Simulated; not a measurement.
# SY, r2SCAN: a self-consistent calculation at fixed positions

Program: an electronic-structure code (development build), plane waves with its own PAW datasets. The cell is a known structure type with other elements put in, then strained and with its atoms displaced. It was generated, and needn't be a real material.

## Input

Lengths are in Å, energies in eV and positions fractional. Keys for the starting density, mixing and convergence are left out.

```yaml
crystal:
  lattice:
    - [0.014873, 2.796526, 2.808978]
    - [2.754611, 0.035568, 2.788283]
    - [2.792248, 2.813468, -0.00207]
  atoms:
    - { symbol: S, position: [0.009086, 0.989385, 0.986623] }
    - { symbol: "Y", position: [0.442145, 0.540022, 0.515771] }
kpoints:
  mp_grid: { grid: [6, 6, 6], shift: [0.0, 0.5, 0.5] }
magnetization:
  spin_polarized: false
scf:
  occupations: { method: fermi_dirac }
  lower_state_search: "off"
hamiltonian:
  pseudopotentials: { kind: paw }
  xc: r2scan
basis:
  ecutwfc: 500
```

## Result

- Free energy: -4769.8676 eV per cell, -2384.9338 eV per atom (its zero depends on the PAW datasets)
- Energy extrapolated to zero smearing: -4769.8489 eV per cell
- Valence electrons: 17
- k-points at the start of the run: 108
- Spin: not polarised

Electrons near each atom are the smooth valence density's integral over a sphere (radii in Å: S 1.32, Y 1.40). The spheres may overlap, only waves up to 11 Å⁻¹ are summed, and the values aren't ionic charges.

| Atom | Electrons |
|---|---|
| S 1 | 5.55 |
| Y 2 | 8.95 |

Long-wave Fourier components of the smooth valence density, as its integral over the cell times exp(-iG·r), in electrons:

| h k l | d, Å | Re | Im |
|---|---|---|---|
| 0 0 1 | 3.237 | -2.65 | 0.84 |
| 1 1 1 | 3.233 | -2.68 | 0.22 |
| 1 0 0 | 3.210 | -2.30 | -2.22 |
| 0 1 0 | 3.179 | -2.48 | 1.62 |
| 1 1 0 | 2.800 | 7.15 | 0.56 |
| 1 0 1 | 2.787 | 6.96 | 1.32 |
| 0 1 1 | 2.766 | 6.69 | -1.29 |
| 1 1 2 | 1.982 | 3.49 | -0.09 |
| 2 1 1 | 1.982 | 3.36 | 1.04 |
| 1 0 -1 | 1.976 | 3.21 | 1.10 |
| 0 1 -1 | 1.968 | 3.45 | -0.43 |
| 1 2 1 | 1.959 | 3.33 | -0.51 |
| 1 -1 0 | 1.945 | 2.86 | 1.42 |
| 2 1 2 | 1.691 | -1.64 | -0.47 |

This state isn't known to be the ground state.
